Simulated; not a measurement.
# S8Ba4Hg4, a composed functional: a self-consistent calculation at fixed positions

Program: an electronic-structure code (development build), plane waves with its own PAW datasets. The cell is a known structure type with other elements put in, at an estimated volume. It was generated, and needn't be a real material.

## Input

Lengths are in Å, energies in eV and positions fractional. Keys for the starting density, mixing and convergence are left out.

```yaml
crystal:
  lattice:
    - [7.224999, 0.0, 0.0]
    - [0.0, 4.136598, 0.0]
    - [0.0, 0.0, 13.817347]
  atoms:
    - { symbol: S, position: [0.3988, 0.25, 0.2576] }
    - { symbol: S, position: [0.1012, 0.75, 0.7576] }
    - { symbol: S, position: [0.8988, 0.25, 0.2424] }
    - { symbol: S, position: [0.6012, 0.75, 0.7424] }
    - { symbol: Ba, position: [0.1343, 0.75, 0.3576] }
    - { symbol: Ba, position: [0.3657, 0.25, 0.8576] }
    - { symbol: Ba, position: [0.6343, 0.75, 0.1424] }
    - { symbol: Ba, position: [0.8657, 0.25, 0.6424] }
    - { symbol: S, position: [0.2387, 0.75, 0.025] }
    - { symbol: S, position: [0.2613, 0.25, 0.525] }
    - { symbol: S, position: [0.7387, 0.75, 0.475] }
    - { symbol: S, position: [0.7613, 0.25, 0.975] }
    - { symbol: Hg, position: [0.1226, 0.25, 0.1089] }
    - { symbol: Hg, position: [0.3774, 0.75, 0.6089] }
    - { symbol: Hg, position: [0.6226, 0.25, 0.3911] }
    - { symbol: Hg, position: [0.8774, 0.75, 0.8911] }
kpoints:
  mp_grid: { grid: [3, 4, 2], shift: [0.0, 0.0, 0.5] }
magnetization:
  spin_polarized: false
scf:
  occupations: { method: cold, width: 0.033 }
  lower_state_search: "off"
hamiltonian:
  pseudopotentials: { kind: paw }
  xc: { exchange: r2scan, correlation: pbe }
basis:
  ecutwfc: 500
```

## Result

- Free energy: -86429.0787 eV per cell, -5401.8174 eV per atom (its zero depends on the PAW datasets)
- Energy extrapolated to zero smearing: -86429.0787 eV per cell
- Valence electrons: 168
- k-points at the start of the run: 6
- Spin: not polarised

Electrons near each atom are the smooth valence density's integral over a sphere (radii in Å: S 1.32, Ba 1.40, Hg 1.40). The spheres may overlap, only waves up to 11 Å⁻¹ are summed, and the values aren't ionic charges.

| Atom | Electrons |
|---|---|
| S 1 | 5.44 |
| S 2 | 5.44 |
| S 3 | 5.44 |
| S 4 | 5.44 |
| Ba 5 | 7.36 |
| Ba 6 | 7.36 |
| Ba 7 | 7.36 |
| Ba 8 | 7.36 |
| S 9 | 5.39 |
| S 10 | 5.39 |
| S 11 | 5.39 |
| S 12 | 5.39 |
| Hg 13 | 18.60 |
| Hg 14 | 18.60 |
| Hg 15 | 18.60 |
| Hg 16 | 18.60 |

Long-wave Fourier components of the smooth valence density, as the integral over the cell of the density times exp(-iG·r), in electrons:

| h k l | d, Å | Re | Im |
|---|---|---|---|
| 0 0 2 | 6.909 | 6.58 | 0.00 |
| 1 0 1 | 6.402 | 29.2 | 0.00 |
| 1 0 -1 | 6.402 | 29.2 | 0.00 |
| 1 0 2 | 4.993 | -31.0 | 0.00 |
| 1 0 -2 | 4.993 | 31.0 | 0.00 |
| 0 1 1 | 3.963 | -35.0 | 0.00 |
| 0 1 -1 | 3.963 | 35.0 | 0.00 |
| 1 0 3 | 3.884 | -8.49 | 0.00 |
| 1 0 -3 | 3.884 | -8.49 | 0.00 |
| 2 0 0 | 3.612 | -9.99 | 0.00 |
| 2 0 1 | 3.495 | -36.0 | 0.00 |
| 2 0 -1 | 3.495 | 36.0 | 0.00 |
| 1 1 1 | 3.474 | -24.4 | 0.00 |
| 1 1 -1 | 3.474 | -24.4 | 0.00 |

This state isn't known to be the ground state.
